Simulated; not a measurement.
# Si4Ta4Ir4, a composed functional: a self-consistent calculation at fixed positions

Program: an electronic-structure code (development build), plane waves with its own PAW datasets. The cell is strained, with displaced atoms. It was generated, and needn't be a real material.

## Input

Lengths are in Å, energies in eV and positions fractional. Keys for the starting density, mixing and convergence are left out.

```yaml
crystal:
  lattice:
    - [6.245588, -0.031408, -0.131389]
    - [-0.018639, 3.777402, 0.004583]
    - [-0.149646, 0.008795, 7.123317]
  atoms:
    - { symbol: Si, position: [0.71864, 0.24631, 0.364703] }
    - { symbol: Si, position: [0.769535, 0.735556, 0.876572] }
    - { symbol: Si, position: [0.230584, 0.23676, 0.110719] }
    - { symbol: Si, position: [0.280025, 0.773383, 0.616342] }
    - { symbol: Ta, position: [0.964145, 0.254424, 0.662804] }
    - { symbol: Ta, position: [0.507973, 0.761232, 0.165923] }
    - { symbol: Ta, position: [0.474885, 0.239679, 0.829158] }
    - { symbol: Ta, position: [0.025383, 0.785258, 0.326589] }
    - { symbol: Ir, position: [0.338362, 0.273265, 0.442799] }
    - { symbol: Ir, position: [0.147897, 0.757111, 0.951478] }
    - { symbol: Ir, position: [0.8726, 0.263999, 0.065983] }
    - { symbol: Ir, position: [0.632867, 0.720103, 0.564587] }
kpoints:
  mp_grid: { grid: [3, 5, 3], shift: [0.0, 0.5, 0.5] }
magnetization:
  spin_polarized: false
scf:
  occupations: { method: methfessel_paxton, width: 0.0336 }
  lower_state_search: "off"
hamiltonian:
  pseudopotentials: { kind: paw }
  xc: { exchange: { rpbe: 0.37, rpw86: 0.63 }, correlation: pbe }
basis:
  ecutwfc: 420
```

## Result

- Free energy: -90468.1657 eV per cell, -7539.0138 eV per atom (its zero depends on the PAW datasets)
- Energy extrapolated to zero smearing: -90468.1656 eV per cell
- Valence electrons: 136
- k-points at the start of the run: 23
- Spin: not polarised

Electrons near each atom are the smooth valence density's integral over a sphere (radii in Å: Si 1.40, Ta 1.40, Ir 1.40). The spheres may overlap, only waves up to 11 Å⁻¹ are summed, and the values aren't ionic charges.

| Atom | Electrons |
|---|---|
| Si 1 | 4.37 |
| Si 2 | 4.46 |
| Si 3 | 4.99 |
| Si 4 | 4.68 |
| Ta 5 | 11.26 |
| Ta 6 | 11.38 |
| Ta 7 | 11.37 |
| Ta 8 | 11.37 |
| Ir 9 | 16.61 |
| Ir 10 | 16.67 |
| Ir 11 | 16.62 |
| Ir 12 | 16.59 |

Long-wave Fourier components of the smooth valence density, as the integral over the cell of the density times exp(-iG·r), in electrons:

| h k l | d, Å | Re | Im |
|---|---|---|---|
| 0 0 1 | 7.119 | 0.44 | -1.20 |
| 1 0 0 | 6.241 | 0.75 | -3.35 |
| 1 0 -1 | 4.794 | 16.0 | 2.16 |
| 1 0 1 | 4.598 | 11.5 | -3.56 |
| 0 1 0 | 3.777 | -1.48 | -0.28 |
| 0 0 2 | 3.559 | 18.1 | -3.51 |
| 0 1 1 | 3.340 | 8.31 | -0.21 |
| 0 1 -1 | 3.334 | -3.04 | 2.64 |
| 1 -1 0 | 3.246 | 1.54 | 0.67 |
| 1 1 0 | 3.217 | 2.78 | -4.64 |
| 1 0 -2 | 3.149 | -19.0 | -2.93 |
| 2 0 0 | 3.121 | 12.4 | 1.68 |
| 1 0 2 | 3.037 | 21.0 | -3.62 |
| 1 -1 -1 | 2.980 | -27.8 | -1.45 |

This state isn't known to be the ground state.
